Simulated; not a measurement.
# CoC2N2S2, r2SCAN +U: a self-consistent calculation at fixed positions

Program: an electronic-structure code (development build), plane waves with its own PAW datasets. The cell matches entry 4330304 of the Crystallography Open Database, at 1.037 times its volume per atom.

## Input

Lengths are in Å, energies in eV and positions fractional. Keys for the starting density, mixing and convergence are left out.

```yaml
crystal:
  lattice:
    - [5.36264372, 1.88526339, 0.0]
    - [5.36264372, -1.88526339, 0.0]
    - [1.70586922, 0.0, -6.00361627]
  atoms:
    - { symbol: Co, position: [0.0, 0.0, 0.0] }
    - { symbol: C, position: [0.76443, 0.76443, 0.78138] }
    - { symbol: C, position: [0.23557, 0.23557, 0.21862] }
    - { symbol: "N", position: [0.86195, 0.86195, 0.82706] }
    - { symbol: "N", position: [0.13805, 0.13805, 0.17294] }
    - { symbol: S, position: [0.61852, 0.61852, 0.73194] }
    - { symbol: S, position: [0.38148, 0.38148, 0.26806] }
kpoints:
  mp_grid: { grid: [5, 5, 3], shift: [0.0, 0.0, 0.5] }
magnetization:
  spin_polarized: true
scf:
  occupations: { method: methfessel_paxton, width: 0.1963 }
hamiltonian:
  pseudopotentials: { kind: paw }
  xc: r2scan
  hubbard:
    projectors: all-electron-ortho-atomic
    sites: [{ species: Co, l: d, u_eff: 1.68 }]
basis:
  ecutwfc: 500
```

## Result

- Free energy: -8214.6913 eV per cell, -1173.5273 eV per atom (its zero depends on the PAW datasets)
- Energy extrapolated to zero smearing: -8214.6913 eV per cell
- Valence electrons: 47
- k-points at the start of the run: 24
- Spin: collinear
- Total spin moment of the cell: about 3.0 μB

Electrons near each atom are the smooth valence density's integral over a sphere (radii in Å: Co 1.39, C 1.06, N 1.02, S 1.32). The spheres may overlap, only waves up to 11 Å⁻¹ are summed, and the values aren't ionic charges. The spin moments are the program's own, from other spheres that don't overlap.

| Atom | Electrons | Spin moment, μB |
|---|---|---|
| Co 1 | 16.14 | 2.52 |
| C 2 | 4.83 | 0.00 |
| C 3 | 4.83 | 0.00 |
| N 4 | 5.38 | 0.03 |
| N 5 | 5.38 | 0.03 |
| S 6 | 5.62 | 0.04 |
| S 7 | 5.62 | 0.04 |

Eigenvalues of the Hubbard occupation matrices (spin up; spin down):

- Co 1 3d: 0.98 0.99 0.99 1.00 1.00; 0.04 0.16 0.16 0.97 0.99

Long-wave Fourier components of the smooth valence density, as its integral over the cell times exp(-iG·r), in electrons:

| h k l | d, Å | Re | Im |
|---|---|---|---|
| 0 0 1 | 6.004 | 19.9 | 0.00 |
| 1 1 0 | 5.158 | 7.95 | 0.00 |
| 1 1 1 | 4.580 | 12.4 | 0.00 |
| 0 1 0 | 3.541 | 13.9 | 0.00 |
| 1 0 0 | 3.541 | 13.9 | 0.00 |
| 1 1 -1 | 3.472 | 12.7 | 0.00 |
| 0 1 1 | 3.184 | 2.29 | 0.00 |
| 1 0 1 | 3.184 | 2.29 | 0.00 |
| 0 0 2 | 3.002 | -0.33 | 0.00 |
| 1 1 2 | 2.971 | 9.69 | 0.00 |
| 0 1 -1 | 2.932 | 26.6 | 0.00 |
| 1 0 -1 | 2.932 | 26.6 | 0.00 |
| 2 2 1 | 2.647 | 13.9 | 0.00 |
| 2 2 0 | 2.579 | 5.18 | 0.00 |

This state isn't known to be the ground state.
